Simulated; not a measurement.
# Ni2Si2Np, a composed functional: a self-consistent calculation at fixed positions

Program: an electronic-structure code (development build), plane waves with its own PAW datasets. The cell matches entry 1538026 of the Crystallography Open Database, at 1.000 times its volume per atom.

## Input

Lengths are in Å, energies in eV and positions fractional. Keys for the starting density, mixing and convergence are left out.

```yaml
crystal:
  lattice:
    - [0.0, 3.935248, 0.0]
    - [3.935248, 0.0, 0.0]
    - [1.967624, 1.967624, -4.733298]
  atoms:
    - { symbol: Ni, position: [0.75, 0.25, 0.5] }
    - { symbol: Ni, position: [0.25, 0.75, 0.5] }
    - { symbol: Si, position: [0.375, 0.375, 0.25] }
    - { symbol: Si, position: [0.625, 0.625, 0.75] }
    - { symbol: Np, position: [0.0, 0.0, 0.0] }
kpoints:
  mp_grid: { grid: [5, 5, 4], shift: [0.5, 0.5, 0.0] }
magnetization:
  spin_polarized: false
scf:
  occupations: { method: fermi_dirac, width: 0.0621 }
  lower_state_search: "off"
hamiltonian:
  pseudopotentials: { kind: paw }
  xc: { exchange: rpbe, correlation: vwn5 }
basis:
  ecutwfc: 420
```

## Result

- Free energy: -27753.4083 eV per cell, -5550.6817 eV per atom (its zero depends on the PAW datasets)
- Energy extrapolated to zero smearing: -27753.3172 eV per cell
- Valence electrons: 59
- k-points at the start of the run: 33
- Spin: not polarised

Electrons near each atom are the smooth valence density's integral over a sphere (radii in Å: Ni 1.38, Si 1.40, Np 1.40). The spheres may overlap, only waves up to 11 Å⁻¹ are summed, and the values aren't ionic charges.

| Atom | Electrons |
|---|---|
| Ni 1 | 18.13 |
| Ni 2 | 18.13 |
| Si 3 | 3.91 |
| Si 4 | 3.91 |
| Np 5 | 12.11 |

Long-wave Fourier components of the smooth valence density, as the integral over the cell of the density times exp(-iG·r), in electrons:

| h k l | d, Å | Re | Im |
|---|---|---|---|
| 0 0 1 | 4.733 | -21.5 | 0.00 |
| 0 1 0 | 3.634 | 5.79 | 0.00 |
| 0 1 1 | 3.634 | 5.79 | 0.00 |
| 1 0 0 | 3.634 | 5.79 | 0.00 |
| 1 0 1 | 3.634 | 5.79 | 0.00 |
| 1 1 1 | 2.783 | -18.9 | 0.00 |
| 1 -1 0 | 2.783 | -18.9 | 0.00 |
| 0 1 2 | 2.462 | 5.40 | 0.00 |
| 0 1 -1 | 2.462 | 5.40 | 0.00 |
| 1 0 2 | 2.462 | 5.40 | 0.00 |
| 1 0 -1 | 2.462 | 5.40 | 0.00 |
| 1 1 0 | 2.399 | 28.4 | 0.00 |
| 1 1 2 | 2.399 | 28.4 | 0.00 |
| 1 -1 1 | 2.399 | 28.4 | 0.00 |

This state isn't known to be the ground state. Spin polarisation was switched off, and a magnetic state may lie much lower.
